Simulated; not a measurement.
# Cu2Te2Na2, PBE +U: a self-consistent calculation at fixed positions

Program: an electronic-structure code (development build), plane waves with its own PAW datasets. The cell is a crystal's, with a point defect. It was generated, and needn't be a real material.

## Input

Lengths are in Å, energies in eV and positions fractional. Keys for the starting density, mixing and convergence are left out.

```yaml
crystal:
  lattice:
    - [4.365605, 0.007533, -0.003486]
    - [0.007533, 4.351655, -0.000529]
    - [-0.005659, -0.000859, 7.102665]
  atoms:
    - { symbol: Cu, position: [0.744436, 0.220013, 0.487073] }
    - { symbol: Cu, position: [0.251253, 0.754921, 0.493916] }
    - { symbol: Te, position: [0.315914, 0.271401, 0.192416] }
    - { symbol: Na, position: [0.740208, 0.758491, 0.819065] }
    - { symbol: Na, position: [0.26058, 0.232817, 0.733198] }
    - { symbol: Te, position: [0.786802, 0.740175, 0.27592] }
kpoints:
  mp_grid: { grid: [4, 4, 3], shift: [0.0, 0.5, 0.5] }
magnetization:
  spin_polarized: false
scf:
  occupations: { method: fermi_dirac, width: 0.0434 }
  lower_state_search: "off"
hamiltonian:
  pseudopotentials: { kind: paw }
  xc: pbe
  hubbard:
    projectors: all-electron-ortho-atomic
    sites: [{ species: Cu, l: d, u_eff: 1.56 }]
basis:
  ecutwfc: 420
```

## Result

- Free energy: -30181.3198 eV per cell, -5030.2200 eV per atom (its zero depends on the PAW datasets)
- Energy extrapolated to zero smearing: -30181.3112 eV per cell
- Valence electrons: 88
- k-points at the start of the run: 24
- Spin: not polarised

Electrons near each atom are the smooth valence density's integral over a sphere (radii in Å: Cu 1.40, Te 1.40, Na 1.40). The spheres may overlap, only waves up to 11 Å⁻¹ are summed, and the values aren't ionic charges.

| Atom | Electrons |
|---|---|
| Cu 1 | 18.44 |
| Cu 2 | 18.41 |
| Te 3 | 14.07 |
| Na 4 | 8.26 |
| Na 5 | 8.38 |
| Te 6 | 14.18 |

Eigenvalues of the Hubbard occupation matrices (for one spin):

- Cu 1 3d: 0.97 0.98 0.99 0.99 0.99
- Cu 2 3d: 0.97 0.98 0.99 0.99 0.99

Long-wave Fourier components of the smooth valence density, as the integral over the cell of the density times exp(-iG·r), in electrons:

| h k l | d, Å | Re | Im |
|---|---|---|---|
| 0 0 1 | 7.103 | -30.6 | -13.7 |
| 1 0 0 | 4.366 | -3.78 | 0.64 |
| 0 1 0 | 4.352 | 2.50 | 0.34 |
| 1 0 -1 | 3.722 | -3.90 | -2.30 |
| 1 0 1 | 3.717 | 1.01 | -0.68 |
| 0 1 -1 | 3.711 | -4.35 | -5.09 |
| 0 1 1 | 3.710 | -3.25 | 0.71 |
| 0 0 2 | 3.551 | 1.39 | 3.65 |
| 1 1 0 | 3.087 | -1.95 | 9.02 |
| 1 -1 0 | 3.077 | 2.35 | -3.90 |
| 1 1 -1 | 2.833 | -37.6 | -2.97 |
| 1 1 1 | 2.830 | -24.9 | 0.64 |
| 1 -1 -1 | 2.824 | 36.0 | 0.68 |
| 1 -1 1 | 2.822 | 27.5 | -4.38 |

This state isn't known to be the ground state.
